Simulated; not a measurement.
# Os2Se2, r2SCAN with spin-orbit coupling: a self-consistent calculation at fixed positions

Program: an electronic-structure code (development build), plane waves with its own PAW datasets. The cell is a known structure type with other elements put in, at an estimated volume. It was generated, and needn't be a real material.

## Input

Lengths are in Å, energies in eV and positions fractional. Keys for the starting density, mixing and convergence are left out.

```yaml
crystal:
  lattice:
    - [3.811757, 0.0, 0.0]
    - [0.0, 3.811757, 0.0]
    - [0.0, 0.0, 5.578187]
  atoms:
    - { symbol: Os, position: [0.0, 0.0, 0.0] }
    - { symbol: Os, position: [0.5, 0.5, 0.0] }
    - { symbol: Se, position: [0.0, 0.5, 0.26526] }
    - { symbol: Se, position: [0.5, 0.0, 0.73474] }
kpoints:
  mp_grid: { grid: [5, 5, 3], shift: [0.0, 0.0, 0.5] }
magnetization:
  noncollinear: true
  spin_orbit: true
scf:
  occupations: { method: fermi_dirac }
hamiltonian:
  pseudopotentials: { kind: paw_fr }
  xc: r2scan
basis:
  ecutwfc: 500
```

## Result

- Free energy: -33694.4067 eV per cell, -8423.6017 eV per atom (its zero depends on the PAW datasets)
- Energy extrapolated to zero smearing: -33694.3766 eV per cell
- Valence electrons: 64
- k-points at the start of the run: 12
- Spin: spinor wavefunctions, with every site's spin moment under 0.01 μB

Electrons near each atom are the smooth valence density's integral over a sphere (radii in Å: Os 1.40, Se 1.40). The spheres may overlap, only waves up to 11 Å⁻¹ are summed, and the values aren't ionic charges.

| Atom | Electrons |
|---|---|
| Os 1 | 15.28 |
| Os 2 | 15.28 |
| Se 3 | 15.52 |
| Se 4 | 15.52 |

Long-wave Fourier components of the smooth valence density, as its integral over the cell times exp(-iG·r), in electrons:

| h k l | d, Å | Re | Im |
|---|---|---|---|
| 0 0 1 | 5.578 | 24.2 | 0.00 |
| 0 1 1 | 3.147 | 0.00 | 22.2 |
| 0 1 -1 | 3.147 | 0.00 | -22.2 |
| 1 0 1 | 3.147 | 0.00 | -22.2 |
| 1 0 -1 | 3.147 | 0.00 | 22.2 |
| 0 0 2 | 2.789 | -3.39 | 0.00 |
| 1 1 0 | 2.695 | -4.04 | 0.00 |
| 1 -1 0 | 2.695 | -4.04 | 0.00 |
| 1 1 1 | 2.427 | 15.9 | 0.00 |
| 1 1 -1 | 2.427 | 15.9 | 0.00 |
| 1 -1 1 | 2.427 | 15.9 | 0.00 |
| 1 -1 -1 | 2.427 | 15.9 | 0.00 |
| 0 1 2 | 2.251 | 0.00 | -3.25 |
| 0 1 -2 | 2.251 | 0.00 | 3.25 |

This state isn't known to be the ground state.
